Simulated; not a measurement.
# Nd2Ni4, PBE: a self-consistent calculation at fixed positions

Program: an electronic-structure code (development build), plane waves with its own PAW datasets. The cell matches entry 1538711 of the Crystallography Open Database, at 1.007 times its volume per atom.

## Input

Lengths are in Å, energies in eV and positions fractional. Keys for the starting density, mixing and convergence are left out.

```yaml
crystal:
  lattice:
    - [0.0, 3.64417909, 3.64417909]
    - [3.64417909, 0.0, 3.64417909]
    - [3.64417909, 3.64417909, 0.0]
  atoms:
    - { symbol: Nd, position: [0.0, 0.0, 0.0], spin: 3.0 }
    - { symbol: Nd, position: [0.25, 0.25, 0.25], spin: 3.0 }
    - { symbol: Ni, position: [0.625, 0.625, 0.625], spin: 2.0 }
    - { symbol: Ni, position: [0.125, 0.625, 0.625], spin: 2.0 }
    - { symbol: Ni, position: [0.625, 0.625, 0.125], spin: 2.0 }
    - { symbol: Ni, position: [0.625, 0.125, 0.625], spin: 2.0 }
kpoints:
  mp_grid: { grid: [4, 4, 4], shift: [0.0, 0.0, 0.0] }
magnetization:
  spin_polarized: true
scf:
  occupations: { method: methfessel_paxton, width: 0.103 }
hamiltonian:
  pseudopotentials: { kind: paw }
  xc: pbe
basis:
  ecutwfc: 420
```

## Result

- Free energy: -38022.8256 eV per cell, -6337.1376 eV per atom (its zero depends on the PAW datasets)
- Energy extrapolated to zero smearing: -38022.8269 eV per cell
- Valence electrons: 100
- k-points at the start of the run: 36 (the crystal's symmetry wasn't imposed)
- Spin: collinear
- Total spin moment of the cell: about 6.7 μB

Electrons near each atom are the smooth valence density's integral over a sphere (radii in Å: Nd 1.40, Ni 1.38). The spheres may overlap, only waves up to 11 Å⁻¹ are summed, and the values aren't ionic charges. The spin moments are the program's own, from other spheres that don't overlap.

| Atom | Electrons | Spin moment, μB |
|---|---|---|
| Nd 1 | 11.79 | 3.25 |
| Nd 2 | 11.79 | 3.25 |
| Ni 3 | 17.69 | -0.12 |
| Ni 4 | 17.69 | -0.09 |
| Ni 5 | 17.69 | -0.09 |
| Ni 6 | 17.69 | -0.12 |

Long-wave Fourier components of the smooth valence density, as its integral over the cell times exp(-iG·r), in electrons:

| h k l | d, Å | Re | Im |
|---|---|---|---|
| 0 0 1 | 4.208 | -12.7 | 12.7 |
| 0 1 0 | 4.208 | -12.7 | 12.7 |
| 1 0 0 | 4.208 | -12.7 | 12.7 |
| 1 1 1 | 4.208 | -12.7 | -12.7 |
| 0 1 -1 | 2.577 | 10.5 | 0.00 |
| 1 0 -1 | 2.577 | 10.5 | 0.00 |
| 1 1 2 | 2.577 | 10.5 | 0.00 |
| 1 -1 0 | 2.577 | 10.5 | 0.00 |
| 1 2 1 | 2.577 | 10.5 | 0.00 |
| 2 1 1 | 2.577 | 10.5 | 0.00 |
| 0 1 2 | 2.197 | 19.9 | 19.9 |
| 0 2 1 | 2.197 | 19.9 | 19.9 |
| 1 0 2 | 2.197 | 19.9 | 19.9 |
| 1 1 -1 | 2.197 | 19.9 | -19.9 |

This state isn't known to be the ground state. An open f shell has many self-consistent states, and a run often ends in a higher one.
